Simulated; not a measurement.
# Rh2Bi2, PBE: a self-consistent calculation at fixed positions

Program: an electronic-structure code (development build), plane waves with its own PAW datasets. The cell is a crystal's, with a point defect. It was generated, and needn't be a real material.

## Input

Lengths are in Å, energies in eV and positions fractional. Keys for the starting density, mixing and convergence are left out.

```yaml
crystal:
  lattice:
    - [4.079975, 0.027693, 0.000942]
    - [-2.016004, 3.487683, 0.051573]
    - [0.001303, 0.083126, 5.553809]
  atoms:
    - { symbol: Rh, position: [0.025579, 0.028093, 0.023737] }
    - { symbol: Bi, position: [0.036414, 0.002662, 0.543652] }
    - { symbol: Bi, position: [0.306599, 0.69397, 0.232326] }
    - { symbol: Rh, position: [0.651758, 0.305994, 0.742858] }
kpoints:
  mp_grid: { grid: [5, 5, 3], shift: [0.0, 0.0, 0.5] }
magnetization:
  spin_polarized: false
scf:
  occupations: { method: fermi_dirac }
  lower_state_search: "off"
hamiltonian:
  pseudopotentials: { kind: paw }
  xc: pbe
basis:
  ecutwfc: 420
```

## Result

- Free energy: -37596.0848 eV per cell, -9399.0212 eV per atom (its zero depends on the PAW datasets)
- Energy extrapolated to zero smearing: -37596.0347 eV per cell
- Valence electrons: 64
- k-points at the start of the run: 38
- Spin: not polarised

Electrons near each atom are the smooth valence density's integral over a sphere (radii in Å: Rh 1.40, Bi 1.40). The spheres may overlap, only waves up to 11 Å⁻¹ are summed, and the values aren't ionic charges.

| Atom | Electrons |
|---|---|
| Rh 1 | 16.56 |
| Bi 2 | 13.26 |
| Bi 3 | 13.16 |
| Rh 4 | 16.41 |

Long-wave Fourier components of the smooth valence density, as its integral over the cell times exp(-iG·r), in electrons:

| h k l | d, Å | Re | Im |
|---|---|---|---|
| 0 0 1 | 5.552 | 3.63 | 3.81 |
| 1 0 0 | 3.546 | 10.7 | -2.81 |
| 1 -1 0 | 3.504 | 7.23 | -5.76 |
| 0 1 0 | 3.500 | 13.7 | -5.00 |
| 1 0 1 | 3.009 | -12.8 | -4.28 |
| 0 1 1 | 3.002 | 19.9 | -0.92 |
| 1 -1 -1 | 2.983 | -11.5 | 2.40 |
| 1 0 -1 | 2.968 | 18.8 | 1.81 |
| 1 -1 1 | 2.944 | 17.0 | 2.94 |
| 0 1 -1 | 2.922 | -14.0 | 0.05 |
| 0 0 2 | 2.776 | -1.26 | -9.32 |
| 0 1 2 | 2.207 | 16.0 | -3.28 |
| 1 0 2 | 2.202 | 16.3 | -7.73 |
| 1 -1 -2 | 2.192 | 20.1 | 5.78 |

This state isn't known to be the ground state.
